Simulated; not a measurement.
# Cu2Al2O4, PBE: a self-consistent calculation at fixed positions

Program: an electronic-structure code (development build), plane waves with its own PAW datasets. The cell is strained, with displaced atoms. It was generated, and needn't be a real material.

## Input

Lengths are in Å, energies in eV and positions fractional. Keys for the starting density, mixing and convergence are left out.

```yaml
crystal:
  lattice:
    - [2.830253, 0.004832, 0.013482]
    - [-1.410942, 2.433638, 0.000322]
    - [0.053914, 0.032616, 11.255025]
  atoms:
    - { symbol: Cu, position: [0.321742, 0.664832, 0.251033] }
    - { symbol: Cu, position: [0.651082, 0.309885, 0.750113] }
    - { symbol: Al, position: [0.99506, 0.015656, 0.001293] }
    - { symbol: Al, position: [0.027998, 0.024119, 0.49879] }
    - { symbol: O, position: [0.318737, 0.647108, 0.084776] }
    - { symbol: O, position: [0.672405, 0.315365, 0.581089] }
    - { symbol: O, position: [0.336556, 0.672724, 0.417737] }
    - { symbol: O, position: [0.653964, 0.315684, 0.914631] }
kpoints:
  mp_grid: { grid: [7, 7, 2], shift: [0.5, 0.5, 0.5] }
magnetization:
  spin_polarized: false
scf:
  occupations: { method: cold, width: 0.0465 }
  lower_state_search: "off"
hamiltonian:
  pseudopotentials: { kind: paw }
  xc: pbe
basis:
  ecutwfc: 420
```

## Result

- Free energy: -16601.2396 eV per cell, -2075.1550 eV per atom (its zero depends on the PAW datasets)
- Energy extrapolated to zero smearing: -16601.2396 eV per cell
- Valence electrons: 68
- k-points at the start of the run: 49
- Spin: not polarised

Electrons near each atom are the smooth valence density's integral over a sphere (radii in Å: Cu 1.40, Al 1.40, O 0.95). The spheres may overlap, only waves up to 11 Å⁻¹ are summed, and the values aren't ionic charges.

| Atom | Electrons |
|---|---|
| Cu 1 | 18.89 |
| Cu 2 | 18.88 |
| Al 3 | 4.21 |
| Al 4 | 4.43 |
| O 5 | 5.89 |
| O 6 | 5.89 |
| O 7 | 5.90 |
| O 8 | 5.88 |

Long-wave Fourier components of the smooth valence density, as the integral over the cell of the density times exp(-iG·r), in electrons:

| h k l | d, Å | Re | Im |
|---|---|---|---|
| 0 0 1 | 11.255 | -0.24 | -0.05 |
| 0 0 2 | 5.627 | -20.0 | 0.31 |
| 0 0 3 | 3.752 | -0.38 | -0.04 |
| 0 0 4 | 2.814 | 20.5 | -0.51 |
| 1 0 0 | 2.451 | -20.7 | -1.39 |
| 1 -1 0 | 2.444 | -22.3 | 0.36 |
| 0 1 0 | 2.436 | -18.4 | -1.54 |
| 1 0 1 | 2.400 | -28.6 | -2.36 |
| 1 -1 1 | 2.391 | 28.4 | -0.36 |
| 1 0 -1 | 2.389 | 28.6 | 1.80 |
| 1 -1 -1 | 2.385 | -27.3 | -0.01 |
| 0 1 1 | 2.384 | 29.2 | 2.02 |
| 0 1 -1 | 2.378 | -29.9 | -2.68 |
| 1 0 2 | 2.256 | 9.20 | 0.28 |

This state isn't known to be the ground state.
